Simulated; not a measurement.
# Cr4Si2O8, PBE +U: a self-consistent calculation at fixed positions

Program: an electronic-structure code (development build), plane waves with its own PAW datasets. The cell matches entry 9006640 of the Crystallography Open Database, at 0.999 times its volume per atom.

## Input

Lengths are in Å, energies in eV and positions fractional. Keys for the starting density, mixing and convergence are left out.

```yaml
crystal:
  lattice:
    - [0.0, 5.58098156, 4.79100357]
    - [2.84944921, 0.0, 4.79100357]
    - [2.84944921, 5.58098156, 0.0]
  atoms:
    - { symbol: Cr, position: [0.48166, 0.48166, 0.76834], spin: 3.0 }
    - { symbol: Cr, position: [0.76834, 0.76834, 0.48166], spin: 3.0 }
    - { symbol: Cr, position: [0.51834, 0.51834, 0.23166], spin: 3.0 }
    - { symbol: Cr, position: [0.23166, 0.23166, 0.51834], spin: 3.0 }
    - { symbol: Si, position: [0.125, 0.125, 0.125], spin: 0.0 }
    - { symbol: Si, position: [0.875, 0.875, 0.875], spin: 0.0 }
    - { symbol: O, position: [0.32268, 0.13702, 0.7757], spin: 0.0 }
    - { symbol: O, position: [0.13702, 0.32268, 0.2646], spin: 0.0 }
    - { symbol: O, position: [0.2646, 0.7757, 0.13702], spin: 0.0 }
    - { symbol: O, position: [0.7757, 0.2646, 0.32268], spin: 0.0 }
    - { symbol: O, position: [0.67732, 0.86298, 0.2243], spin: 0.0 }
    - { symbol: O, position: [0.86298, 0.67732, 0.7354], spin: 0.0 }
    - { symbol: O, position: [0.7354, 0.2243, 0.86298], spin: 0.0 }
    - { symbol: O, position: [0.2243, 0.7354, 0.67732], spin: 0.0 }
kpoints:
  mp_grid: { grid: [4, 4, 4], shift: [0.0, 0.0, 0.0] }
magnetization:
  spin_polarized: true
scf:
  occupations: { method: tetrahedron }
hamiltonian:
  pseudopotentials: { kind: paw }
  xc: pbe
  hubbard: { projectors: atomic, sites: [{ species: Cr, l: d, u_eff: 4.54 }] }
basis:
  ecutwfc: 420
```

## Result

- Free energy: -19320.0414 eV per cell, -1380.0030 eV per atom (its zero depends on the PAW datasets)
- Valence electrons: 112
- k-points at the start of the run: 36 (the crystal's symmetry wasn't imposed)
- Spin: collinear
- Total spin moment of the cell: about 0.0 μB

Electrons near each atom are the smooth valence density's integral over a sphere (radii in Å: Cr 1.40, Si 1.40, O 0.95). The spheres may overlap, only waves up to 11 Å⁻¹ are summed, and the values aren't ionic charges. The spin moments are the program's own, from other spheres that don't overlap.

| Atom | Electrons | Spin moment, μB |
|---|---|---|
| Cr 1 | 13.38 | -3.03 |
| Cr 2 | 13.38 | 3.03 |
| Cr 3 | 13.38 | 3.03 |
| Cr 4 | 13.38 | -3.03 |
| Si 5 | 7.33 | 0.00 |
| Si 6 | 7.33 | 0.00 |
| O 7 | 5.88 | -0.01 |
| O 8 | 5.88 | -0.01 |
| O 9 | 5.88 | 0.01 |
| O 10 | 5.88 | 0.01 |
| O 11 | 5.88 | 0.01 |
| O 12 | 5.88 | 0.01 |
| O 13 | 5.88 | -0.01 |
| O 14 | 5.88 | -0.01 |

Long-wave Fourier components of the smooth valence density, as its integral over the cell times exp(-iG·r), in electrons:

| h k l | d, Å | Re | Im |
|---|---|---|---|
| 0 1 0 | 4.485 | -14.1 | 0.00 |
| 1 1 1 | 4.485 | 14.1 | 0.00 |
| 0 0 1 | 4.485 | -14.1 | 0.00 |
| 1 0 0 | 4.485 | -14.1 | 0.00 |
| 2 1 1 | 3.635 | 0.61 | 0.00 |
| 0 1 -1 | 3.635 | -0.61 | 0.00 |
| 1 -1 1 | 2.963 | -0.20 | 0.00 |
| 2 1 2 | 2.963 | 0.20 | 0.00 |
| 1 0 2 | 2.963 | 0.20 | 0.00 |
| 2 0 1 | 2.963 | 0.20 | 0.00 |
| 2 0 2 | 2.791 | -26.1 | 0.00 |
| 1 2 0 | 2.703 | -27.8 | 0.00 |
| 2 2 1 | 2.703 | -27.8 | 0.00 |
| 1 1 -1 | 2.703 | 27.8 | 0.00 |

This state isn't known to be the ground state.
